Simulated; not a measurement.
# Zn2Sc2, PBE: a self-consistent calculation at fixed positions

Program: an electronic-structure code (development build), plane waves with its own PAW datasets. The cell is strained, with displaced atoms. It was generated, and needn't be a real material.

## Input

Lengths are in Å, energies in eV and positions fractional. Keys for the starting density, mixing and convergence are left out.

```yaml
crystal:
  lattice:
    - [6.736159, 0.043403, 0.180653]
    - [0.021702, 3.324873, -0.048086]
    - [0.090326, -0.048086, 3.432223]
  atoms:
    - { symbol: Zn, position: [0.210806, 0.432593, 0.51646] }
    - { symbol: Zn, position: [0.745106, 0.512454, 0.452464] }
    - { symbol: Sc, position: [0.951904, 0.077118, 0.002353] }
    - { symbol: Sc, position: [0.459323, 0.067064, 0.968511] }
kpoints:
  mp_grid: { grid: [3, 5, 5], shift: [0.5, 0.0, 0.5] }
magnetization:
  spin_polarized: false
scf:
  occupations: { method: fermi_dirac }
  lower_state_search: "off"
hamiltonian:
  pseudopotentials: { kind: paw }
  xc: pbe
basis:
  ecutwfc: 420
```

## Result

- Free energy: -10910.5074 eV per cell, -2727.6268 eV per atom (its zero depends on the PAW datasets)
- Energy extrapolated to zero smearing: -10910.4496 eV per cell
- Valence electrons: 46
- k-points at the start of the run: 38
- Spin: not polarised

Electrons near each atom are the smooth valence density's integral over a sphere (radii in Å: Zn 1.40, Sc 1.40). The spheres may overlap, only waves up to 11 Å⁻¹ are summed, and the values aren't ionic charges.

| Atom | Electrons |
|---|---|
| Zn 1 | 11.35 |
| Zn 2 | 11.38 |
| Sc 3 | 9.61 |
| Sc 4 | 9.49 |

Long-wave Fourier components of the smooth valence density, as its integral over the cell times exp(-iG·r), in electrons:

| h k l | d, Å | Re | Im |
|---|---|---|---|
| 1 0 0 | 6.729 | 2.25 | 0.76 |
| 0 0 1 | 3.428 | -3.83 | -0.48 |
| 2 0 0 | 3.364 | -5.23 | 2.53 |
| 0 1 0 | 3.324 | -4.80 | -9.04 |
| 1 0 1 | 3.122 | 2.01 | -0.63 |
| 1 1 0 | 2.997 | -5.66 | -1.93 |
| 1 0 -1 | 2.990 | -5.43 | 1.39 |
| 1 -1 0 | 2.963 | 1.96 | 0.43 |
| 2 0 1 | 2.468 | 22.1 | 11.7 |
| 0 1 -1 | 2.421 | 21.9 | -4.28 |
| 2 1 0 | 2.381 | 21.7 | 6.68 |
| 0 1 1 | 2.352 | 23.0 | 0.40 |
| 2 -1 0 | 2.348 | 19.5 | 9.81 |
| 2 0 -1 | 2.339 | 21.5 | 6.68 |

This state isn't known to be the ground state.
